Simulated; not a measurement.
# Pt6F2, PBE: a self-consistent calculation at fixed positions

Program: an electronic-structure code (development build), plane waves with its own PAW datasets. The cell is a known structure type with other elements put in, then strained and with its atoms displaced. It was generated, and needn't be a real material.

## Input

Lengths are in Å, energies in eV and positions fractional. Keys for the starting density, mixing and convergence are left out.

```yaml
crystal:
  lattice:
    - [2.742026, 4.79823, 0.014832]
    - [-2.745971, 4.800508, -0.006576]
    - [0.017227, 0.003836, 4.42679]
  atoms:
    - { symbol: Pt, position: [0.852456, 0.814313, 0.236244] }
    - { symbol: Pt, position: [0.171771, 0.683341, 0.764068] }
    - { symbol: Pt, position: [0.347473, 0.831455, 0.237802] }
    - { symbol: Pt, position: [0.178132, 0.175844, 0.710753] }
    - { symbol: Pt, position: [0.812291, 0.351225, 0.241922] }
    - { symbol: Pt, position: [0.673155, 0.157145, 0.710971] }
    - { symbol: F, position: [0.350754, 0.306421, 0.208962] }
    - { symbol: F, position: [0.664876, 0.643178, 0.7226] }
kpoints:
  mp_grid: { grid: [4, 4, 4], shift: [0.0, 0.5, 0.0] }
magnetization:
  spin_polarized: false
scf:
  occupations: { method: fermi_dirac }
  lower_state_search: "off"
hamiltonian:
  pseudopotentials: { kind: paw }
  xc: pbe
basis:
  ecutwfc: 420
```

## Result

- Free energy: -76747.2328 eV per cell, -9593.4041 eV per atom (its zero depends on the PAW datasets)
- Energy extrapolated to zero smearing: -76747.0785 eV per cell
- Valence electrons: 122
- k-points at the start of the run: 32
- Spin: not polarised

Electrons near each atom are the smooth valence density's integral over a sphere (radii in Å: Pt 1.40, F 0.96). The spheres may overlap, only waves up to 11 Å⁻¹ are summed, and the values aren't ionic charges.

| Atom | Electrons |
|---|---|
| Pt 1 | 16.91 |
| Pt 2 | 16.93 |
| Pt 3 | 16.93 |
| Pt 4 | 16.84 |
| Pt 5 | 16.89 |
| Pt 6 | 16.90 |
| F 7 | 6.60 |
| F 8 | 6.61 |

Long-wave Fourier components of the smooth valence density, as its integral over the cell times exp(-iG·r), in electrons:

| h k l | d, Å | Re | Im |
|---|---|---|---|
| 1 1 0 | 4.799 | 7.87 | -0.91 |
| 0 1 0 | 4.766 | 6.65 | 1.53 |
| 1 0 0 | 4.763 | 5.36 | 0.49 |
| 0 0 1 | 4.427 | -2.09 | -0.68 |
| 1 1 1 | 3.257 | -9.77 | 3.74 |
| 1 0 1 | 3.255 | 12.0 | -1.38 |
| 0 1 -1 | 3.253 | -13.3 | 3.22 |
| 1 1 -1 | 3.251 | 11.2 | 0.79 |
| 0 1 1 | 3.234 | 7.97 | 6.62 |
| 1 0 -1 | 3.230 | -10.9 | -3.06 |
| 1 2 0 | 2.765 | -9.34 | 6.85 |
| 2 1 0 | 2.763 | -9.43 | 5.50 |
| 1 -1 0 | 2.744 | -9.48 | -5.74 |
| 2 2 0 | 2.400 | -27.5 | 0.92 |

This state isn't known to be the ground state.
